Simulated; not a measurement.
# O2SrTi, LDA with spin-orbit coupling: a self-consistent calculation at fixed positions

Program: an electronic-structure code (development build), plane waves with its own PAW datasets. The cell is a known structure type with other elements put in, at an estimated volume. It was generated, and needn't be a real material.

## Input

Lengths are in Å, energies in eV and positions fractional. Keys for the starting density, mixing and convergence are left out.

```yaml
crystal:
  lattice:
    - [0.0, 3.085706, 0.0]
    - [3.037155, -1.542853, 0.0]
    - [-0.614714, -1.542853, -5.734709]
  atoms:
    - { symbol: O, position: [0.483, 0.761, 0.205] }
    - { symbol: O, position: [0.517, 0.239, 0.795] }
    - { symbol: Sr, position: [0.0, 0.5, 0.5] }
    - { symbol: Ti, position: [0.0, 0.0, 0.0], spin: 1, spin_axis: [-0.10296, -0.25842, -0.96053] }
kpoints:
  mp_grid: { grid: [7, 6, 3], shift: [0.5, 0.5, 0.5] }
magnetization:
  noncollinear: true
  spin_orbit: true
scf:
  occupations: { method: fermi_dirac }
hamiltonian:
  pseudopotentials: { kind: paw_fr }
  xc: lda
basis:
  ecutwfc: 420
```

## Result

- Free energy: -7010.6249 eV per cell, -1752.6562 eV per atom (its zero depends on the PAW datasets)
- Energy extrapolated to zero smearing: -7010.5822 eV per cell
- Valence electrons: 34
- k-points at the start of the run: 63
- Spin: spinor wavefunctions, with every site's spin moment under 0.01 μB

Electrons near each atom are the smooth valence density's integral over a sphere (radii in Å: O 0.95, Sr 1.40, Ti 1.40). The spheres may overlap, only waves up to 11 Å⁻¹ are summed, and the values aren't ionic charges.

| Atom | Electrons |
|---|---|
| O 1 | 5.64 |
| O 2 | 5.64 |
| Sr 3 | 8.30 |
| Ti 4 | 11.07 |

Long-wave Fourier components of the smooth valence density, as its integral over the cell times exp(-iG·r), in electrons:

| h k l | d, Å | Re | Im |
|---|---|---|---|
| 0 0 1 | 5.735 | 5.51 | 0.00 |
| 0 1 0 | 3.020 | 3.26 | 0.00 |
| 0 0 2 | 2.867 | 3.97 | 0.00 |
| 0 1 -1 | 2.798 | 3.16 | 0.00 |
| 1 0 -1 | 2.702 | 1.19 | 0.00 |
| 1 -1 0 | 2.702 | 1.19 | 0.00 |
| 1 0 0 | 2.643 | 2.38 | 0.00 |
| 1 -1 -1 | 2.643 | 2.38 | 0.00 |
| 0 1 1 | 2.562 | 18.0 | 0.00 |
| 1 0 -2 | 2.284 | 15.1 | 0.00 |
| 1 -1 1 | 2.284 | 15.1 | 0.00 |
| 0 1 -2 | 2.200 | -1.42 | 0.00 |
| 1 0 1 | 2.182 | 0.06 | 0.00 |
| 1 -1 -2 | 2.182 | 0.06 | 0.00 |

This state isn't known to be the ground state.
